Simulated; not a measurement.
# Ta5Au2, PBE: a self-consistent calculation at fixed positions

Program: an electronic-structure code (development build), plane waves with its own PAW datasets. The cell is a crystal's, with a point defect. It was generated, and needn't be a real material.

## Input

Lengths are in Å, energies in eV and positions fractional. Keys for the starting density, mixing and convergence are left out.

```yaml
crystal:
  lattice:
    - [5.283924, 0.009315, -0.004275]
    - [0.009315, 5.216973, -0.002267]
    - [-0.004275, -0.002267, 5.260333]
  atoms:
    - { symbol: Ta, position: [0.24337, 0.018133, 0.485952] }
    - { symbol: Ta, position: [0.501474, 0.748386, 0.003798] }
    - { symbol: Ta, position: [0.756201, 0.994485, 0.471553] }
    - { symbol: Ta, position: [0.487503, 0.252239, 0.997169] }
    - { symbol: Ta, position: [0.001554, 0.497667, 0.755548] }
    - { symbol: Au, position: [0.002347, 0.988241, 0.026531] }
    - { symbol: Au, position: [0.511596, 0.481433, 0.508773] }
kpoints:
  mp_grid: { grid: [4, 4, 4], shift: [0.0, 0.5, 0.0] }
magnetization:
  spin_polarized: false
scf:
  occupations: { method: gaussian, width: 0.1482 }
  lower_state_search: "off"
hamiltonian:
  pseudopotentials: { kind: paw }
  xc: pbe
basis:
  ecutwfc: 420
```

## Result

- Free energy: -75957.5966 eV per cell, -10851.0852 eV per atom (its zero depends on the PAW datasets)
- Energy extrapolated to zero smearing: -75957.5716 eV per cell
- Valence electrons: 103
- k-points at the start of the run: 32
- Spin: not polarised

Electrons near each atom are the smooth valence density's integral over a sphere (radii in Å: Ta 1.40, Au 1.40). The spheres may overlap, only waves up to 11 Å⁻¹ are summed, and the values aren't ionic charges.

| Atom | Electrons |
|---|---|
| Ta 1 | 11.23 |
| Ta 2 | 11.22 |
| Ta 3 | 11.23 |
| Ta 4 | 11.25 |
| Ta 5 | 10.85 |
| Au 6 | 18.03 |
| Au 7 | 18.01 |

Long-wave Fourier components of the smooth valence density, as its integral over the cell times exp(-iG·r), in electrons:

| h k l | d, Å | Re | Im |
|---|---|---|---|
| 1 0 0 | 5.284 | -9.32 | 0.12 |
| 0 0 1 | 5.260 | 0.36 | 5.54 |
| 0 1 0 | 5.217 | 9.88 | -1.64 |
| 1 0 -1 | 3.731 | 9.72 | -6.64 |
| 1 0 1 | 3.725 | 11.2 | 3.28 |
| 1 1 0 | 3.719 | 18.2 | 1.38 |
| 1 -1 0 | 3.706 | 21.7 | -3.48 |
| 0 1 -1 | 3.706 | 9.77 | 16.4 |
| 0 1 1 | 3.703 | 11.1 | -9.93 |
| 1 1 -1 | 3.039 | -0.83 | 7.96 |
| 1 1 1 | 3.034 | 0.06 | -7.49 |
| 1 -1 -1 | 3.030 | -1.64 | 9.11 |
| 1 -1 1 | 3.029 | -0.34 | -6.63 |
| 2 0 0 | 2.642 | 26.1 | -1.15 |

This state isn't known to be the ground state.
